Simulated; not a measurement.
# Ru4Te8, PBE: a self-consistent calculation at fixed positions

Program: an electronic-structure code (development build), plane waves with its own PAW datasets. The cell is a slab in vacuum. It was generated, and needn't be a real material.

## Input

Lengths are in Å, energies in eV and positions fractional. Keys for the starting density, mixing and convergence are left out.

```yaml
crystal:
  lattice:
    - [6.388676, 0.0, 0.0]
    - [-0.019429, -6.324768, 0.0]
    - [0.0, 0.0, 21.78207114]
  atoms:
    - { symbol: Ru, position: [0.999507, 0.957858, 0.50003985] }
    - { symbol: Ru, position: [0.48478, 0.980918, 0.63217985] }
    - { symbol: Ru, position: [0.977965, 0.47956, 0.63487563] }
    - { symbol: Ru, position: [0.528248, 0.51869, 0.47460783] }
    - { symbol: Te, position: [0.39165, 0.313542, 0.60415558] }
    - { symbol: Te, position: [0.849459, 0.571765, 0.523555] }
    - { symbol: Te, position: [0.644217, 0.089403, 0.44443088] }
    - { symbol: Te, position: [0.118956, 0.836172, 0.37230791] }
    - { symbol: Te, position: [0.663209, 0.620176, 0.36512437] }
    - { symbol: Te, position: [0.120414, 0.401747, 0.44607004] }
    - { symbol: Te, position: [0.331056, 0.883389, 0.53235633] }
    - { symbol: Te, position: [0.915478, 0.145567, 0.58516928] }
kpoints:
  mp_grid: { grid: [3, 3, 1], shift: [0.5, 0.5, 0.0] }
magnetization:
  spin_polarized: false
scf:
  occupations: { method: fermi_dirac }
hamiltonian:
  pseudopotentials: { kind: paw }
  xc: pbe
basis:
  ecutwfc: 420
```

## Result

- Free energy: -79344.6163 eV per cell, -6612.0514 eV per atom (its zero depends on the PAW datasets)
- Energy extrapolated to zero smearing: -79344.4330 eV per cell
- Valence electrons: 192
- k-points at the start of the run: 5
- Spin: not polarised

Electrons near each atom are the smooth valence density's integral over a sphere (radii in Å: Ru 1.40, Te 1.40). The spheres may overlap, only waves up to 11 Å⁻¹ are summed, and the values aren't ionic charges.

| Atom | Electrons |
|---|---|
| Ru 1 | 15.67 |
| Ru 2 | 15.25 |
| Ru 3 | 15.03 |
| Ru 4 | 15.21 |
| Te 5 | 14.25 |
| Te 6 | 14.40 |
| Te 7 | 14.00 |
| Te 8 | 13.92 |
| Te 9 | 13.96 |
| Te 10 | 14.07 |
| Te 11 | 14.38 |
| Te 12 | 14.41 |

Long-wave Fourier components of the smooth valence density, as its integral over the cell times exp(-iG·r), in electrons:

| h k l | d, Å | Re | Im |
|---|---|---|---|
| 0 0 1 | 21.782 | -161 | 10.3 |
| 0 0 2 | 10.891 | 87.5 | -14.5 |
| 0 0 3 | 7.261 | -14.8 | 10.1 |
| 1 0 0 | 6.389 | 7.16 | 4.36 |
| 0 1 0 | 6.325 | -1.94 | 2.64 |
| 1 0 1 | 6.130 | -1.85 | -4.49 |
| 1 0 -1 | 6.130 | -12.1 | -3.09 |
| 0 1 1 | 6.074 | 21.9 | 4.71 |
| 0 1 -1 | 6.074 | -20.8 | -6.21 |
| 1 0 2 | 5.511 | -0.61 | 2.63 |
| 1 0 -2 | 5.511 | 13.6 | 2.89 |
| 0 1 2 | 5.469 | -25.5 | -11.3 |
| 0 1 -2 | 5.469 | 29.7 | 6.96 |
| 0 0 4 | 5.446 | -21.6 | 0.72 |

This state isn't known to be the ground state.
